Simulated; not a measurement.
# S4Bi4Cl4, PBE: a self-consistent calculation at fixed positions

Program: an electronic-structure code (development build), plane waves with its own PAW datasets. The cell is a slab in vacuum. It was generated, and needn't be a real material.

## Input

Lengths are in Å, energies in eV and positions fractional. Keys for the starting density, mixing and convergence are left out.

```yaml
crystal:
  lattice:
    - [8.023037, 0.0, 0.0]
    - [-0.024892, -9.598105, 0.0]
    - [0.0, 0.0, 16.860979]
  atoms:
    - { symbol: S, position: [0.816262, 0.90761, 0.061182] }
    - { symbol: S, position: [0.694398, 0.423091, 0.184639] }
    - { symbol: S, position: [0.315094, 0.555845, 0.069034] }
    - { symbol: S, position: [0.156929, 0.02391, 0.195198] }
    - { symbol: Bi, position: [0.143505, 0.861035, 0.062007] }
    - { symbol: Bi, position: [0.342685, 0.38979, 0.161664] }
    - { symbol: Bi, position: [0.591448, 0.624001, 0.057111] }
    - { symbol: Bi, position: [0.863854, 0.103283, 0.180285] }
    - { symbol: Cl, position: [0.550105, 0.195776, 0.075356] }
    - { symbol: Cl, position: [0.016768, 0.704581, 0.188329] }
    - { symbol: Cl, position: [0.070376, 0.306166, 0.045603] }
    - { symbol: Cl, position: [0.49445, 0.78229, 0.171996] }
kpoints:
  mp_grid: { grid: [3, 2, 1], shift: [0.0, 0.0, 0.0] }
magnetization:
  spin_polarized: false
scf:
  occupations: { method: fermi_dirac }
  lower_state_search: "off"
hamiltonian:
  pseudopotentials: { kind: paw }
  xc: pbe
basis:
  ecutwfc: 420
```

## Result

- Free energy: -57513.2756 eV per cell, -4792.7730 eV per atom (its zero depends on the PAW datasets)
- Energy extrapolated to zero smearing: -57513.2477 eV per cell
- Valence electrons: 112
- k-points at the start of the run: 4
- Spin: not polarised

Electrons near each atom are the smooth valence density's integral over a sphere (radii in Å: S 1.32, Bi 1.40, Cl 1.28). The spheres may overlap, only waves up to 11 Å⁻¹ are summed, and the values aren't ionic charges.

| Atom | Electrons |
|---|---|
| S 1 | 5.13 |
| S 2 | 5.02 |
| S 3 | 5.63 |
| S 4 | 5.19 |
| Bi 5 | 12.56 |
| Bi 6 | 12.75 |
| Bi 7 | 12.75 |
| Bi 8 | 12.58 |
| Cl 9 | 6.11 |
| Cl 10 | 6.10 |
| Cl 11 | 6.10 |
| Cl 12 | 6.15 |

Long-wave Fourier components of the smooth valence density, as the integral over the cell of the density times exp(-iG·r), in electrons:

| h k l | d, Å | Re | Im |
|---|---|---|---|
| 0 0 1 | 16.861 | 74.6 | -69.4 |
| 0 1 0 | 9.598 | -1.22 | 4.88 |
| 0 0 2 | 8.431 | 5.62 | -74.9 |
| 0 1 1 | 8.341 | -4.12 | 6.48 |
| 0 1 -1 | 8.341 | -1.16 | 7.98 |
| 1 0 0 | 8.023 | -0.57 | -5.21 |
| 1 0 1 | 7.245 | -5.10 | -5.86 |
| 1 0 -1 | 7.245 | -0.76 | -3.87 |
| 0 1 2 | 6.334 | -1.96 | 12.6 |
| 0 1 -2 | 6.334 | -5.73 | 9.34 |
| 1 -1 0 | 6.164 | 22.5 | 6.73 |
| 1 1 0 | 6.148 | 27.4 | 4.87 |
| 1 0 2 | 5.812 | -9.20 | 0.04 |
| 1 0 -2 | 5.812 | -0.49 | -6.59 |

This state isn't known to be the ground state.
